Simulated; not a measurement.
# Ba2YO6Re, a composed functional: a self-consistent calculation at fixed positions

Program: an electronic-structure code (development build), plane waves with its own PAW datasets. The cell is strained, with displaced atoms. It was generated, and needn't be a real material.

## Input

Lengths are in Å, energies in eV and positions fractional. Keys for the starting density, mixing and convergence are left out.

```yaml
crystal:
  lattice:
    - [0.043894, 4.2627, 4.14142]
    - [3.911627, 0.155716, 4.029598]
    - [4.088515, 4.327766, -0.021172]
  atoms:
    - { symbol: Ba, position: [0.237391, 0.231303, 0.338193] }
    - { symbol: Ba, position: [0.767728, 0.739575, 0.68517] }
    - { symbol: "Y", position: [0.486135, 0.530558, 0.463268] }
    - { symbol: O, position: [0.745051, 0.233465, 0.273603] }
    - { symbol: O, position: [0.235087, 0.785555, 0.219243] }
    - { symbol: O, position: [0.20988, 0.786753, 0.741362] }
    - { symbol: O, position: [0.710135, 0.246453, 0.770855] }
    - { symbol: O, position: [0.233838, 0.241665, 0.787277] }
    - { symbol: O, position: [0.780332, 0.734433, 0.26502] }
    - { symbol: Re, position: [0.026429, 0.996561, 0.006573] }
kpoints:
  mp_grid: { grid: [4, 4, 4], shift: [0.0, 0.0, 0.5] }
magnetization:
  spin_polarized: false
scf:
  occupations: { method: fermi_dirac }
  lower_state_search: "off"
hamiltonian:
  pseudopotentials: { kind: paw }
  xc: { exchange: r2scan, correlation: pbe }
basis:
  ecutwfc: 500
```

## Result

- Free energy: -30087.2144 eV per cell, -3008.7214 eV per atom (its zero depends on the PAW datasets)
- Energy extrapolated to zero smearing: -30087.1228 eV per cell
- Valence electrons: 82
- k-points at the start of the run: 32
- Spin: not polarised

Electrons near each atom are the smooth valence density's integral over a sphere (radii in Å: Ba 1.40, Y 1.40, O 0.95, Re 1.40). The spheres may overlap, only waves up to 11 Å⁻¹ are summed, and the values aren't ionic charges.

| Atom | Electrons |
|---|---|
| Ba 1 | 7.47 |
| Ba 2 | 7.47 |
| Y 3 | 9.69 |
| O 4 | 5.85 |
| O 5 | 5.94 |
| O 6 | 5.82 |
| O 7 | 5.66 |
| O 8 | 5.83 |
| O 9 | 5.81 |
| Re 10 | 14.56 |

Long-wave Fourier components of the smooth valence density, as its integral over the cell times exp(-iG·r), in electrons:

| h k l | d, Å | Re | Im |
|---|---|---|---|
| 0 0 1 | 4.830 | -0.71 | -1.74 |
| 1 1 1 | 4.789 | 7.38 | -2.98 |
| 1 0 0 | 4.726 | 6.42 | -2.35 |
| 0 1 0 | 4.555 | 6.68 | 1.34 |
| 1 0 1 | 4.212 | 17.2 | -2.35 |
| 1 1 0 | 4.094 | 17.0 | -1.74 |
| 0 1 1 | 3.972 | 18.1 | -0.61 |
| 1 1 2 | 2.972 | 7.96 | -3.99 |
| 2 1 1 | 2.970 | 10.6 | -1.10 |
| 0 1 -1 | 2.902 | 9.33 | -1.89 |
| 1 0 -1 | 2.900 | 9.30 | -2.91 |
| 1 -1 0 | 2.814 | 9.97 | -5.79 |
| 1 2 1 | 2.804 | 9.17 | -0.25 |
| 2 1 2 | 2.567 | -2.35 | -4.96 |

This state isn't known to be the ground state.
